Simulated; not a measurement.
# Cu4S8Y4, a composed functional: a self-consistent calculation at fixed positions

Program: an electronic-structure code (development build), plane waves with its own PAW datasets. The cell is a slab in vacuum. It was generated, and needn't be a real material.

## Input

Lengths are in Å, energies in eV and positions fractional. Keys for the starting density, mixing and convergence are left out.

```yaml
crystal:
  lattice:
    - [6.297787, 0.0, 0.0]
    - [0.86045, -14.309984, 0.0]
    - [0.0, 0.0, 12.966874]
  atoms:
    - { symbol: Cu, position: [0.368726, 0.440242, 0.056593] }
    - { symbol: Cu, position: [0.901398, 0.030473, 0.09387] }
    - { symbol: Cu, position: [0.102455, 0.887652, 0.21522] }
    - { symbol: Cu, position: [0.636379, 0.492003, 0.237212] }
    - { symbol: S, position: [0.779986, 0.457344, 0.060926] }
    - { symbol: S, position: [0.223146, 0.017858, 0.091143] }
    - { symbol: S, position: [0.750957, 0.90206, 0.210138] }
    - { symbol: S, position: [0.245027, 0.470366, 0.229322] }
    - { symbol: "Y", position: [0.502907, 0.061279, 0.261027] }
    - { symbol: "Y", position: [0.004754, 0.322902, 0.187128] }
    - { symbol: "Y", position: [0.996916, 0.599292, 0.122195] }
    - { symbol: "Y", position: [0.504396, 0.853935, 0.042378] }
    - { symbol: S, position: [0.242536, 0.290723, 0.007988] }
    - { symbol: S, position: [0.719362, 0.167423, 0.127203] }
    - { symbol: S, position: [0.264271, 0.740085, 0.170986] }
    - { symbol: S, position: [0.787251, 0.620135, 0.296883] }
kpoints:
  mp_grid: { grid: [3, 2, 1], shift: [0.5, 0.5, 0.0] }
magnetization:
  spin_polarized: false
scf:
  occupations: { method: fermi_dirac }
  lower_state_search: "off"
hamiltonian:
  pseudopotentials: { kind: paw }
  xc:
    exchange: { pbe: { weight: 1.0, kappa: 1.128, mu: 0.2524 } }
    correlation: { pbe: { weight: 1.0, beta: 0.0301 } }
basis:
  ecutwfc: 420
```

## Result

- Free energy: -49507.7271 eV per cell, -3094.2329 eV per atom (its zero depends on the PAW datasets)
- Energy extrapolated to zero smearing: -49507.5576 eV per cell
- Valence electrons: 168
- k-points at the start of the run: 3
- Spin: not polarised

Electrons near each atom are the smooth valence density's integral over a sphere (radii in Å: Cu 1.40, S 1.32, Y 1.40). The spheres may overlap, only waves up to 11 Å⁻¹ are summed, and the values aren't ionic charges.

| Atom | Electrons |
|---|---|
| Cu 1 | 18.24 |
| Cu 2 | 18.76 |
| Cu 3 | 18.43 |
| Cu 4 | 18.37 |
| S 5 | 5.30 |
| S 6 | 5.47 |
| S 7 | 5.36 |
| S 8 | 5.34 |
| Y 9 | 8.72 |
| Y 10 | 8.71 |
| Y 11 | 8.86 |
| Y 12 | 8.68 |
| S 13 | 5.11 |
| S 14 | 5.26 |
| S 15 | 5.25 |
| S 16 | 5.23 |

Long-wave Fourier components of the smooth valence density, as its integral over the cell times exp(-iG·r), in electrons:

| h k l | d, Å | Re | Im |
|---|---|---|---|
| 0 1 0 | 14.310 | -4.92 | 1.00 |
| 0 0 1 | 12.967 | 82.6 | -115 |
| 0 1 1 | 9.609 | 7.23 | -5.45 |
| 0 1 -1 | 9.609 | -7.14 | -9.17 |
| 0 2 0 | 7.155 | 56.1 | 26.5 |
| 0 0 2 | 6.483 | -26.4 | -76.4 |
| 1 0 0 | 6.286 | 7.12 | 0.09 |
| 0 2 1 | 6.265 | 40.1 | -22.5 |
| 0 2 -1 | 6.265 | 11.1 | 59.5 |
| 0 1 2 | 5.906 | -2.01 | -20.8 |
| 0 1 -2 | 5.906 | 2.00 | -8.06 |
| 1 1 0 | 5.887 | 24.3 | 6.55 |
| 1 0 1 | 5.657 | 12.0 | -18.9 |
| 1 0 -1 | 5.657 | -1.59 | 0.95 |

This state isn't known to be the ground state.
